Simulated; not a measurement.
# CaTe, r2SCAN: a self-consistent calculation at fixed positions

Program: an electronic-structure code (development build), plane waves with its own PAW datasets. The cell is strained, with displaced atoms. It was generated, and needn't be a real material.

## Input

Lengths are in Å, energies in eV and positions fractional. Keys for the starting density, mixing and convergence are left out.

```yaml
crystal:
  lattice:
    - [-0.055262, 3.172836, 3.167288]
    - [3.090603, -0.047349, 3.159375]
    - [3.070347, 3.144667, -0.027092]
  atoms:
    - { symbol: Ca, position: [0.020117, 0.035507, 0.985418] }
    - { symbol: Te, position: [0.514059, 0.501363, 0.45711] }
kpoints:
  mp_grid: { grid: [5, 5, 5], shift: [0.5, 0.5, 0.5] }
magnetization:
  spin_polarized: false
scf:
  occupations: { method: fermi_dirac, width: 0.0241 }
  lower_state_search: "off"
hamiltonian:
  pseudopotentials: { kind: paw }
  xc: r2scan
basis:
  ecutwfc: 500
```

## Result

- Free energy: -8820.2184 eV per cell, -4410.1092 eV per atom (its zero depends on the PAW datasets)
- Energy extrapolated to zero smearing: -8820.2184 eV per cell
- Valence electrons: 26
- k-points at the start of the run: 63
- Spin: not polarised

Electrons near each atom are the smooth valence density's integral over a sphere (radii in Å: Ca 1.40, Te 1.40). The spheres may overlap, only waves up to 11 Å⁻¹ are summed, and the values aren't ionic charges.

| Atom | Electrons |
|---|---|
| Ca 1 | 8.40 |
| Te 2 | 14.29 |

Long-wave Fourier components of the smooth valence density, as the integral over the cell of the density times exp(-iG·r), in electrons:

| h k l | d, Å | Re | Im |
|---|---|---|---|
| 1 0 0 | 3.679 | -4.65 | 0.16 |
| 0 1 0 | 3.666 | -4.79 | -1.35 |
| 0 0 1 | 3.635 | -4.22 | -2.36 |
| 1 1 1 | 3.593 | -4.59 | -3.53 |
| 1 0 1 | 3.182 | 15.6 | 1.59 |
| 1 1 0 | 3.177 | 15.4 | -2.96 |
| 0 1 1 | 3.107 | 15.1 | 1.76 |
| 0 1 -1 | 2.255 | 10.7 | -3.21 |
| 1 -1 0 | 2.250 | 11.0 | -0.15 |
| 2 1 1 | 2.241 | 10.7 | -0.99 |
| 1 0 -1 | 2.234 | 10.5 | -3.30 |
| 1 2 1 | 2.209 | 10.3 | -0.80 |
| 1 1 2 | 2.197 | 10.1 | 2.19 |
| 1 -1 1 | 1.928 | -2.16 | -0.39 |

This state isn't known to be the ground state.
